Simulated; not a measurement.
# GeAg2S4Ba, r2SCAN: a self-consistent calculation at fixed positions

Program: an electronic-structure code (development build), plane waves with its own PAW datasets. The cell is strained, with displaced atoms. It was generated, and needn't be a real material.

## Input

Lengths are in Å, energies in eV and positions fractional. Keys for the starting density, mixing and convergence are left out.

```yaml
crystal:
  lattice:
    - [-3.485477, 3.532372, 4.1277]
    - [3.493577, -3.533751, 4.135773]
    - [3.477563, 3.525836, -4.128874]
  atoms:
    - { symbol: Ge, position: [0.513315, 0.523113, 0.023912] }
    - { symbol: Ag, position: [0.732841, 0.23981, 0.492653] }
    - { symbol: Ag, position: [0.23029, 0.754561, 0.482593] }
    - { symbol: S, position: [0.541737, 0.524921, 0.370713] }
    - { symbol: S, position: [0.465344, 0.82672, 0.980896] }
    - { symbol: S, position: [0.166417, 0.184083, 0.648621] }
    - { symbol: S, position: [0.863935, 0.468267, 0.996706] }
    - { symbol: Ba, position: [0.005737, 0.001502, 0.991635] }
kpoints:
  mp_grid: { grid: [4, 4, 4], shift: [0.5, 0.0, 0.0] }
magnetization:
  spin_polarized: false
scf:
  occupations: { method: gaussian, width: 0.084 }
  lower_state_search: "off"
hamiltonian:
  pseudopotentials: { kind: paw }
  xc: r2scan
basis:
  ecutwfc: 500
```

## Result

- Free energy: -29105.4800 eV per cell, -3638.1850 eV per atom (its zero depends on the PAW datasets)
- Energy extrapolated to zero smearing: -29105.4800 eV per cell
- Valence electrons: 86
- k-points at the start of the run: 32
- Spin: not polarised

Electrons near each atom are the smooth valence density's integral over a sphere (radii in Å: Ge 1.40, Ag 1.40, S 1.32, Ba 1.40). The spheres may overlap, only waves up to 11 Å⁻¹ are summed, and the values aren't ionic charges.

| Atom | Electrons |
|---|---|
| Ge 1 | 13.31 |
| Ag 2 | 17.95 |
| Ag 3 | 17.93 |
| S 4 | 5.41 |
| S 5 | 5.41 |
| S 6 | 5.34 |
| S 7 | 5.32 |
| Ba 8 | 7.29 |

Long-wave Fourier components of the smooth valence density, as the integral over the cell of the density times exp(-iG·r), in electrons:

| h k l | d, Å | Re | Im |
|---|---|---|---|
| 0 1 -1 | 5.368 | -11.9 | -0.13 |
| 1 0 0 | 5.366 | -8.72 | 0.46 |
| 0 1 0 | 5.333 | -8.91 | 1.33 |
| 1 0 -1 | 5.323 | -8.54 | -1.93 |
| 1 -1 0 | 4.965 | -11.5 | -1.89 |
| 0 0 1 | 4.954 | -11.0 | -2.93 |
| 1 1 -1 | 4.132 | -19.8 | -2.60 |
| 1 -1 1 | 3.529 | 32.3 | 4.61 |
| 1 -1 -1 | 3.486 | 34.1 | 2.93 |
| 0 2 -1 | 3.179 | 39.0 | 6.38 |
| 1 1 0 | 3.175 | 38.1 | -7.73 |
| 2 0 -1 | 3.174 | 40.1 | 12.7 |
| 1 1 -2 | 3.171 | 38.1 | -8.98 |
| 1 -2 1 | 2.946 | -0.67 | 5.00 |

This state isn't known to be the ground state.
